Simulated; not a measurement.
# Cs2MoCl6, r2SCAN: a self-consistent calculation at fixed positions

Program: an electronic-structure code (development build), plane waves with its own PAW datasets. The cell is disordered. It was generated, and needn't be a real material.

## Input

Lengths are in Å, energies in eV and positions fractional. Keys for the starting density, mixing and convergence are left out.

```yaml
crystal:
  lattice:
    - [5.00733, 0.132885, 0.907759]
    - [0.313889, 8.114598, -0.302911]
    - [-0.101714, 1.225122, 7.133534]
  atoms:
    - { symbol: Cs, position: [0.887654, 0.854387, 0.988171], spin: 0.0 }
    - { symbol: Cs, position: [0.512739, 0.729204, 0.537946], spin: 0.0 }
    - { symbol: Mo, position: [0.781711, 0.183077, 0.575799], spin: 2.0 }
    - { symbol: Cl, position: [0.275359, 0.104149, 0.674342], spin: 0.0 }
    - { symbol: Cl, position: [0.139043, 0.401422, 0.659386], spin: 0.0 }
    - { symbol: Cl, position: [0.266142, 0.488014, 0.958041], spin: 0.0 }
    - { symbol: Cl, position: [0.853942, 0.409308, 0.246093], spin: 0.0 }
    - { symbol: Cl, position: [0.76205, 0.43964, 0.916114], spin: 0.0 }
    - { symbol: Cl, position: [0.347461, 0.167725, 0.303608], spin: 0.0 }
kpoints:
  mp_grid: { grid: [4, 3, 3], shift: [0.0, 0.0, 0.5] }
magnetization:
  spin_polarized: true
scf:
  occupations: { method: cold, width: 0.0329 }
hamiltonian:
  pseudopotentials: { kind: paw }
  xc: r2scan
basis:
  ecutwfc: 500
```

## Result

- Free energy: -22842.6870 eV per cell, -2538.0763 eV per atom (its zero depends on the PAW datasets)
- Energy extrapolated to zero smearing: -22842.6868 eV per cell
- Valence electrons: 74
- k-points at the start of the run: 19
- Spin: collinear
- Total spin moment of the cell: about 2.5 μB

Electrons near each atom are the smooth valence density's integral over a sphere (radii in Å: Cs 1.40, Mo 1.40, Cl 1.28). The spheres may overlap, only waves up to 11 Å⁻¹ are summed, and the values aren't ionic charges. The spin moments are the program's own, from other spheres that don't overlap.

| Atom | Electrons | Spin moment, μB |
|---|---|---|
| Cs 1 | 6.67 | 0.01 |
| Cs 2 | 6.68 | 0.01 |
| Mo 3 | 12.06 | 2.99 |
| Cl 4 | 6.30 | -0.04 |
| Cl 5 | 6.23 | -0.31 |
| Cl 6 | 6.15 | -0.31 |
| Cl 7 | 6.15 | -0.24 |
| Cl 8 | 6.11 | -0.46 |
| Cl 9 | 6.18 | -0.04 |

Long-wave Fourier components of the smooth valence density, as the integral over the cell of the density times exp(-iG·r), in electrons:

| h k l | d, Å | Re | Im |
|---|---|---|---|
| 0 1 0 | 8.050 | -6.04 | -18.0 |
| 0 0 1 | 7.083 | -7.45 | 11.0 |
| 0 1 1 | 5.678 | -8.40 | 11.3 |
| 0 1 -1 | 5.018 | -11.9 | 10.1 |
| 1 0 0 | 5.016 | 3.31 | 4.78 |
| 1 0 1 | 4.444 | 8.39 | 1.23 |
| 1 1 0 | 4.329 | -2.71 | -4.37 |
| 1 -1 0 | 4.190 | -4.16 | 4.21 |
| 1 1 1 | 4.085 | -3.36 | 12.1 |
| 0 2 0 | 4.025 | -1.30 | -0.18 |
| 1 0 -1 | 3.815 | 3.98 | -2.61 |
| 1 -1 1 | 3.721 | -0.55 | -7.93 |
| 0 2 1 | 3.702 | 16.6 | 16.8 |
| 0 0 2 | 3.541 | 6.29 | -7.39 |

This state isn't known to be the ground state.
